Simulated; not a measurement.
# KDySe2, r2SCAN: a self-consistent calculation at fixed positions

Program: an electronic-structure code (development build), plane waves with its own PAW datasets. The cell is a known structure type with other elements put in, at an estimated volume. It was generated, and needn't be a real material.

## Input

Lengths are in Å, energies in eV and positions fractional. Keys for the starting density, mixing and convergence are left out.

```yaml
crystal:
  lattice:
    - [2.092123, 3.623662, 0.0]
    - [-2.092123, 3.623662, 0.0]
    - [-2.092123, 1.207884, 7.573128]
  atoms:
    - { symbol: K, position: [0.0, 0.0, 0.0] }
    - { symbol: Dy, position: [0.5, 0.0, 0.5] }
    - { symbol: Se, position: [0.2345, 0.531, 0.7035] }
    - { symbol: Se, position: [0.7655, 0.469, 0.2965] }
kpoints:
  mp_grid: { grid: [5, 5, 3], shift: [0.0, 0.5, 0.5] }
magnetization:
  spin_polarized: false
scf:
  occupations: { method: fermi_dirac }
  lower_state_search: standard
hamiltonian:
  pseudopotentials: { kind: paw }
  xc: r2scan
basis:
  ecutwfc: 500
```

## Result

- Free energy: -23119.9686 eV per cell, -5779.9922 eV per atom (its zero depends on the PAW datasets)
- Energy extrapolated to zero smearing: -23119.8422 eV per cell
- Valence electrons: 61
- k-points at the start of the run: 24
- Spin: not polarised

Electrons near each atom are the smooth valence density's integral over a sphere (radii in Å: K 1.40, Dy 1.40, Se 1.40). The spheres may overlap, only waves up to 11 Å⁻¹ are summed, and the values aren't ionic charges.

| Atom | Electrons |
|---|---|
| K 1 | 7.82 |
| Dy 2 | 17.74 |
| Se 3 | 15.16 |
| Se 4 | 15.16 |

Long-wave Fourier components of the smooth valence density, as its integral over the cell times exp(-iG·r), in electrons:

| h k l | d, Å | Re | Im |
|---|---|---|---|
| 0 0 1 | 7.573 | -18.9 | 0.00 |
| 0 0 2 | 3.787 | -0.43 | 0.00 |
| 1 0 0 | 3.578 | -5.82 | 0.00 |
| 0 1 1 | 3.578 | -5.81 | 0.00 |
| 1 1 0 | 3.578 | -5.82 | 0.00 |
| 1 0 -1 | 3.452 | -4.02 | 0.00 |
| 0 1 0 | 3.452 | -4.01 | 0.00 |
| 1 1 1 | 3.452 | -4.02 | 0.00 |
| 0 1 2 | 3.055 | 38.4 | 0.00 |
| 1 0 1 | 3.055 | 38.4 | 0.00 |
| 1 1 -1 | 3.055 | 38.4 | 0.00 |
| 1 0 -2 | 2.833 | 2.57 | 0.00 |
| 1 1 2 | 2.833 | 2.57 | 0.00 |
| 0 1 -1 | 2.833 | 2.57 | 0.00 |

This state isn't known to be the ground state.
